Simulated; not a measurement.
# SeS, PBE0 with spin-orbit coupling: a self-consistent calculation at fixed positions

Program: an electronic-structure code (development build), plane waves with its own PAW datasets. The cell is a known structure type with other elements put in, then strained and with its atoms displaced. It was generated, and needn't be a real material.

## Input

Lengths are in Å, energies in eV and positions fractional. Keys for the starting density, mixing and convergence are left out.

```yaml
crystal:
  lattice:
    - [0.025022, 2.70782, 2.650649]
    - [2.764158, -0.014931, 2.690601]
    - [2.73973, 2.723345, 0.009497]
  atoms:
    - { symbol: Se, position: [0.407913, 0.537773, 0.610841] }
    - { symbol: S, position: [0.014304, 0.962587, 0.034116] }
kpoints:
  mp_grid: { grid: [4, 3, 4], shift: [0, 0, 0] }
magnetization:
  noncollinear: true
  spin_orbit: true
scf:
  occupations: { method: fermi_dirac }
hamiltonian:
  pseudopotentials: { kind: paw_fr }
  xc: pbe0
basis:
  ecutwfc: 420
```

## Result

The hybrid ran on the mesh above. Its free energy and density were then corrected to a 6×6×6 mesh, by adding the change that a PBE run showed between the two meshes.

- Free energy: -6370.5423 eV per cell, -3185.2711 eV per atom (its zero depends on the PAW datasets)
- Valence electrons: 22
- k-points at the start of the run: 26
- Spin: spinor wavefunctions, with every site's spin moment under 0.01 μB

Electrons near each atom are the smooth valence density's integral over a sphere (radii in Å: Se 1.40, S 1.32). The spheres may overlap, only waves up to 11 Å⁻¹ are summed, and the values aren't ionic charges.

| Atom | Electrons |
|---|---|
| Se 1 | 14.87 |
| S 2 | 5.18 |

Long-wave Fourier components of the smooth valence density, as its integral over the cell times exp(-iG·r), in electrons:

| h k l | d, Å | Re | Im |
|---|---|---|---|
| 0 1 0 | 3.159 | -8.13 | 3.26 |
| 1 1 1 | 3.135 | -7.67 | 3.68 |
| 0 0 1 | 3.121 | -5.83 | 6.52 |
| 1 0 0 | 3.097 | -6.54 | -6.24 |
| 0 1 1 | 2.739 | 8.29 | -8.16 |
| 1 0 1 | 2.723 | 11.9 | -1.80 |
| 1 1 0 | 2.665 | 11.3 | 3.61 |
| 1 1 2 | 1.931 | 4.40 | -6.74 |
| 1 -1 0 | 1.931 | 5.75 | 5.25 |
| 1 2 1 | 1.928 | 6.93 | -4.09 |
| 0 1 -1 | 1.916 | 7.18 | 3.54 |
| 2 1 1 | 1.894 | 7.68 | 1.53 |
| 1 0 -1 | 1.893 | 2.72 | 7.11 |
| 0 2 1 | 1.657 | -2.31 | 5.90 |

This state isn't known to be the ground state.
